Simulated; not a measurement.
# Na4N4O8, r2SCAN: a self-consistent calculation at fixed positions

Program: an electronic-structure code (development build), plane waves with its own PAW datasets. The cell is a slab in vacuum. It was generated, and needn't be a real material.

## Input

Lengths are in Å, energies in eV and positions fractional. Keys for the starting density, mixing and convergence are left out.

```yaml
crystal:
  lattice:
    - [4.397436, 0.0, 0.0]
    - [-0.127827, -4.631009, 0.0]
    - [0.0, 0.0, 26.06273485]
  atoms:
    - { symbol: Na, position: [0.334997, 0.745643, 0.65780219] }
    - { symbol: Na, position: [0.743996, 0.2872, 0.44712093] }
    - { symbol: Na, position: [0.259376, 0.243473, 0.55244707] }
    - { symbol: Na, position: [0.783081, 0.775122, 0.34069134] }
    - { symbol: "N", position: [0.722721, 0.70201, 0.55261408] }
    - { symbol: "N", position: [0.323226, 0.312689, 0.34067174] }
    - { symbol: "N", position: [0.212365, 0.821641, 0.44623391] }
    - { symbol: "N", position: [0.863518, 0.212218, 0.65859377] }
    - { symbol: O, position: [0.776427, 0.433829, 0.53724005] }
    - { symbol: O, position: [0.588762, 0.268004, 0.35549789] }
    - { symbol: O, position: [0.828226, 0.944933, 0.67386385] }
    - { symbol: O, position: [0.130818, 0.254097, 0.64283119] }
    - { symbol: O, position: [0.261835, 0.090611, 0.46154063] }
    - { symbol: O, position: [0.947323, 0.776311, 0.43343997] }
    - { symbol: O, position: [0.462634, 0.752301, 0.56807332] }
    - { symbol: O, position: [0.270423, 0.583714, 0.32613615] }
kpoints:
  mp_grid: { grid: [4, 4, 1], shift: [0.5, 0.5, 0.0] }
magnetization:
  spin_polarized: false
scf:
  occupations: { method: fermi_dirac }
  lower_state_search: "off"
hamiltonian:
  pseudopotentials: { kind: paw }
  xc: r2scan
efield:
  axis: 3
  dipole_correction: true
basis:
  ecutwfc: 500
```

## Result

- Free energy: -12035.1839 eV per cell, -752.1990 eV per atom (its zero depends on the PAW datasets)
- Energy extrapolated to zero smearing: -12035.1839 eV per cell
- Valence electrons: 104
- k-points at the start of the run: 8
- Spin: not polarised

Electrons near each atom are the smooth valence density's integral over a sphere (radii in Å: Na 1.40, N 1.02, O 0.95). The spheres may overlap, only waves up to 11 Å⁻¹ are summed, and the values aren't ionic charges.

| Atom | Electrons |
|---|---|
| Na 1 | 8.25 |
| Na 2 | 8.30 |
| Na 3 | 8.29 |
| Na 4 | 8.25 |
| N 5 | 5.76 |
| N 6 | 5.70 |
| N 7 | 5.86 |
| N 8 | 5.79 |
| O 9 | 5.85 |
| O 10 | 5.98 |
| O 11 | 5.88 |
| O 12 | 5.99 |
| O 13 | 5.88 |
| O 14 | 6.04 |
| O 15 | 6.00 |
| O 16 | 5.82 |

Long-wave Fourier components of the smooth valence density, as its integral over the cell times exp(-iG·r), in electrons:

| h k l | d, Å | Re | Im |
|---|---|---|---|
| 0 0 1 | 26.063 | -76.8 | -0.15 |
| 0 0 2 | 13.031 | 19.1 | -0.02 |
| 0 0 3 | 8.688 | 21.6 | 0.33 |
| 0 0 4 | 6.516 | -19.4 | -0.29 |
| 0 0 5 | 5.213 | -8.13 | -0.27 |
| 0 1 0 | 4.631 | -0.27 | -0.71 |
| 0 1 1 | 4.560 | 1.03 | 9.91 |
| 0 1 -1 | 4.560 | -0.20 | -4.13 |
| 1 0 0 | 4.396 | -0.62 | -0.84 |
| 0 1 2 | 4.364 | -1.00 | -10.5 |
| 0 1 -2 | 4.364 | -0.34 | -2.88 |
| 0 0 6 | 4.344 | 22.4 | 0.91 |
| 1 0 1 | 4.335 | 4.11 | 4.06 |
| 1 0 -1 | 4.335 | -2.99 | -3.34 |

This state isn't known to be the ground state.
